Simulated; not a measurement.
# Cu3GaF6, r2SCAN: a self-consistent calculation at fixed positions

Program: an electronic-structure code (development build), plane waves with its own PAW datasets. The cell is a known structure type with other elements put in, at an estimated volume. It was generated, and needn't be a real material.

## Input

Lengths are in Å, energies in eV and positions fractional. Keys for the starting density, mixing and convergence are left out.

```yaml
crystal:
  lattice:
    - [0.0, 3.838405, 3.838405]
    - [3.838405, 0.0, 3.838405]
    - [3.838405, 3.838405, 0.0]
  atoms:
    - { symbol: Cu, position: [0.75, 0.75, 0.75] }
    - { symbol: Cu, position: [0.25, 0.25, 0.25] }
    - { symbol: Cu, position: [0.0, 0.0, 0.0] }
    - { symbol: Ga, position: [0.5, 0.5, 0.5] }
    - { symbol: F, position: [0.2965, 0.7035, 0.7035] }
    - { symbol: F, position: [0.7035, 0.2965, 0.7035] }
    - { symbol: F, position: [0.7035, 0.2965, 0.2965] }
    - { symbol: F, position: [0.2965, 0.7035, 0.2965] }
    - { symbol: F, position: [0.7035, 0.7035, 0.2965] }
    - { symbol: F, position: [0.2965, 0.2965, 0.7035] }
kpoints:
  mp_grid: { grid: [4, 4, 4], shift: [0.0, 0.0, 0.0] }
magnetization:
  spin_polarized: false
scf:
  occupations: { method: fermi_dirac }
  lower_state_search: "off"
hamiltonian:
  pseudopotentials: { kind: paw }
  xc: r2scan
basis:
  ecutwfc: 500
```

## Result

- Free energy: -28530.1329 eV per cell, -2853.0133 eV per atom (its zero depends on the PAW datasets)
- Energy extrapolated to zero smearing: -28530.0959 eV per cell
- Valence electrons: 112
- k-points at the start of the run: 8
- Spin: not polarised

Electrons near each atom are the smooth valence density's integral over a sphere (radii in Å: Cu 1.40, Ga 1.40, F 0.96). The spheres may overlap, only waves up to 11 Å⁻¹ are summed, and the values aren't ionic charges.

| Atom | Electrons |
|---|---|
| Cu 1 | 17.78 |
| Cu 2 | 17.78 |
| Cu 3 | 18.05 |
| Ga 4 | 21.19 |
| F 5 | 6.99 |
| F 6 | 6.99 |
| F 7 | 6.99 |
| F 8 | 6.99 |
| F 9 | 6.99 |
| F 10 | 6.99 |

Long-wave Fourier components of the smooth valence density, as its integral over the cell times exp(-iG·r), in electrons:

| h k l | d, Å | Re | Im |
|---|---|---|---|
| 0 1 0 | 4.432 | -4.92 | 0.00 |
| 1 0 0 | 4.432 | -4.92 | 0.00 |
| 0 0 1 | 4.432 | -4.92 | 0.00 |
| 1 1 1 | 4.432 | -4.92 | 0.00 |
| 1 1 0 | 3.838 | 8.35 | 0.00 |
| 0 1 1 | 3.838 | 8.35 | 0.00 |
| 1 0 1 | 3.838 | 8.35 | 0.00 |
| 0 1 -1 | 2.714 | 43.5 | 0.00 |
| 1 0 -1 | 2.714 | 43.5 | 0.00 |
| 1 2 1 | 2.714 | 43.5 | 0.00 |
| 1 -1 0 | 2.714 | 43.5 | 0.00 |
| 2 1 1 | 2.714 | 43.5 | 0.00 |
| 1 1 2 | 2.714 | 43.5 | 0.00 |
| 1 2 0 | 2.315 | 6.78 | 0.00 |

This state isn't known to be the ground state.
